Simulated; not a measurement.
# Eu2Ir2Bi8, PBE: a self-consistent calculation at fixed positions

Program: an electronic-structure code (development build), plane waves with its own PAW datasets. The cell is a known structure type with other elements put in, at an estimated volume. It was generated, and needn't be a real material.

## Input

Lengths are in Å, energies in eV and positions fractional. Keys for the starting density, mixing and convergence are left out.

```yaml
crystal:
  lattice:
    - [4.880455, 0.0, 0.0]
    - [2.440228, -9.125111, 0.0]
    - [0.0, 0.0, -7.815746]
  atoms:
    - { symbol: Eu, position: [0.3748, 0.2504, 0.75] }
    - { symbol: Eu, position: [0.6252, 0.7496, 0.25] }
    - { symbol: Ir, position: [0.71906, 0.56188, 0.75] }
    - { symbol: Ir, position: [0.28094, 0.43812, 0.25] }
    - { symbol: Bi, position: [0.18587, 0.62826, 0.9552] }
    - { symbol: Bi, position: [0.81413, 0.37174, 0.4552] }
    - { symbol: Bi, position: [0.81413, 0.37174, 0.0448] }
    - { symbol: Bi, position: [0.18587, 0.62826, 0.5448] }
    - { symbol: Bi, position: [0.56541, 0.86918, 0.75] }
    - { symbol: Bi, position: [0.43459, 0.13082, 0.25] }
    - { symbol: Bi, position: [0.0, 0.0, 0.0] }
    - { symbol: Bi, position: [0.0, 0.0, 0.5] }
kpoints:
  mp_grid: { grid: [4, 2, 3], shift: [0.5, 0.5, 0.5] }
magnetization:
  spin_polarized: false
scf:
  occupations: { method: fermi_dirac }
  lower_state_search: "off"
hamiltonian:
  pseudopotentials: { kind: paw }
  xc: pbe
basis:
  ecutwfc: 420
```

## Result

- Free energy: -140564.7367 eV per cell, -11713.7281 eV per atom (its zero depends on the PAW datasets)
- Energy extrapolated to zero smearing: -140563.7700 eV per cell
- Valence electrons: 188
- k-points at the start of the run: 8
- Spin: not polarised

Electrons near each atom are the smooth valence density's integral over a sphere (radii in Å: Eu 1.40, Ir 1.40, Bi 1.40). The spheres may overlap, only waves up to 11 Å⁻¹ are summed, and the values aren't ionic charges.

| Atom | Electrons |
|---|---|
| Eu 1 | 14.67 |
| Eu 2 | 14.67 |
| Ir 3 | 15.83 |
| Ir 4 | 15.83 |
| Bi 5 | 12.85 |
| Bi 6 | 12.85 |
| Bi 7 | 12.85 |
| Bi 8 | 12.85 |
| Bi 9 | 12.83 |
| Bi 10 | 12.83 |
| Bi 11 | 12.80 |
| Bi 12 | 12.80 |

Long-wave Fourier components of the smooth valence density, as its integral over the cell times exp(-iG·r), in electrons:

| h k l | d, Å | Re | Im |
|---|---|---|---|
| 0 1 0 | 9.125 | -21.5 | 0.00 |
| 0 1 1 | 5.936 | -11.0 | 0.00 |
| 0 1 -1 | 5.936 | 11.0 | 0.00 |
| 1 0 0 | 4.715 | -3.95 | 0.00 |
| 1 1 0 | 4.715 | -3.94 | 0.00 |
| 0 2 0 | 4.563 | 12.5 | 0.00 |
| 1 0 1 | 4.037 | -5.62 | 0.00 |
| 1 0 -1 | 4.037 | 5.62 | 0.00 |
| 1 1 1 | 4.037 | 5.61 | 0.00 |
| 1 1 -1 | 4.037 | -5.61 | 0.00 |
| 0 2 1 | 3.940 | 8.31 | 0.00 |
| 0 2 -1 | 3.940 | -8.31 | 0.00 |
| 0 0 2 | 3.908 | -14.3 | 0.00 |
| 1 2 0 | 3.807 | 6.09 | 0.00 |

This state isn't known to be the ground state.
